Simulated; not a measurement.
# Pd4Sm4Pb2, a composed functional: a self-consistent calculation at fixed positions

Program: an electronic-structure code (development build), plane waves with its own PAW datasets. The cell is a known structure type with other elements put in, then strained and with its atoms displaced. It was generated, and needn't be a real material.

## Input

Lengths are in Å, energies in eV and positions fractional. Keys for the starting density, mixing and convergence are left out.

```yaml
crystal:
  lattice:
    - [7.967625, -0.005854, -0.005864]
    - [-0.005854, 7.982856, 0.004622]
    - [-0.002713, 0.002139, 3.689664]
  atoms:
    - { symbol: Pd, position: [0.373859, 0.868902, 0.009164] }
    - { symbol: Pd, position: [0.129887, 0.368387, 0.004702] }
    - { symbol: Pd, position: [0.626856, 0.130972, 0.001718] }
    - { symbol: Pd, position: [0.870759, 0.625894, 0.995995] }
    - { symbol: Sm, position: [0.165376, 0.665676, 0.505977] }
    - { symbol: Sm, position: [0.32637, 0.166925, 0.502038] }
    - { symbol: Sm, position: [0.835706, 0.321139, 0.485664] }
    - { symbol: Sm, position: [0.674399, 0.832388, 0.487514] }
    - { symbol: Pb, position: [0.004386, 0.999849, 0.004102] }
    - { symbol: Pb, position: [0.501941, 0.505309, 0.99992] }
kpoints:
  mp_grid: { grid: [3, 3, 5], shift: [0.0, 0.5, 0.0] }
magnetization:
  spin_polarized: false
scf:
  occupations: { method: fermi_dirac }
  lower_state_search: standard
hamiltonian:
  pseudopotentials: { kind: paw }
  xc: { exchange: r2scan, correlation: pbe }
basis:
  ecutwfc: 500
```

## Result

- Free energy: -84795.7081 eV per cell, -8479.5708 eV per atom (its zero depends on the PAW datasets)
- Energy extrapolated to zero smearing: -84795.3998 eV per cell
- Valence electrons: 164
- k-points at the start of the run: 23
- Spin: not polarised

Electrons near each atom are the smooth valence density's integral over a sphere (radii in Å: Pd 1.40, Sm 1.40, Pb 1.40). The spheres may overlap, only waves up to 11 Å⁻¹ are summed, and the values aren't ionic charges.

| Atom | Electrons |
|---|---|
| Pd 1 | 17.37 |
| Pd 2 | 17.40 |
| Pd 3 | 17.38 |
| Pd 4 | 17.38 |
| Sm 5 | 13.74 |
| Sm 6 | 13.74 |
| Sm 7 | 13.74 |
| Sm 8 | 13.74 |
| Pb 9 | 12.09 |
| Pb 10 | 12.05 |

Long-wave Fourier components of the smooth valence density, as its integral over the cell times exp(-iG·r), in electrons:

| h k l | d, Å | Re | Im |
|---|---|---|---|
| 0 1 0 | 7.983 | 0.47 | -0.50 |
| 1 0 0 | 7.968 | 0.98 | -0.21 |
| 1 -1 0 | 5.644 | -18.9 | 1.07 |
| 1 1 0 | 5.635 | -19.7 | -0.82 |
| 0 2 0 | 3.991 | -7.45 | -1.73 |
| 2 0 0 | 3.984 | -5.99 | -0.62 |
| 0 0 1 | 3.690 | 30.9 | -2.44 |
| 1 -2 0 | 3.571 | -8.67 | -0.80 |
| 2 -1 0 | 3.567 | 8.01 | -0.44 |
| 1 2 0 | 3.567 | 7.72 | -0.56 |
| 2 1 0 | 3.562 | -9.10 | 0.54 |
| 0 1 1 | 3.351 | -1.21 | -0.58 |
| 1 0 -1 | 3.350 | -2.19 | -0.42 |
| 0 1 -1 | 3.348 | -0.41 | 1.22 |

This state isn't known to be the ground state.
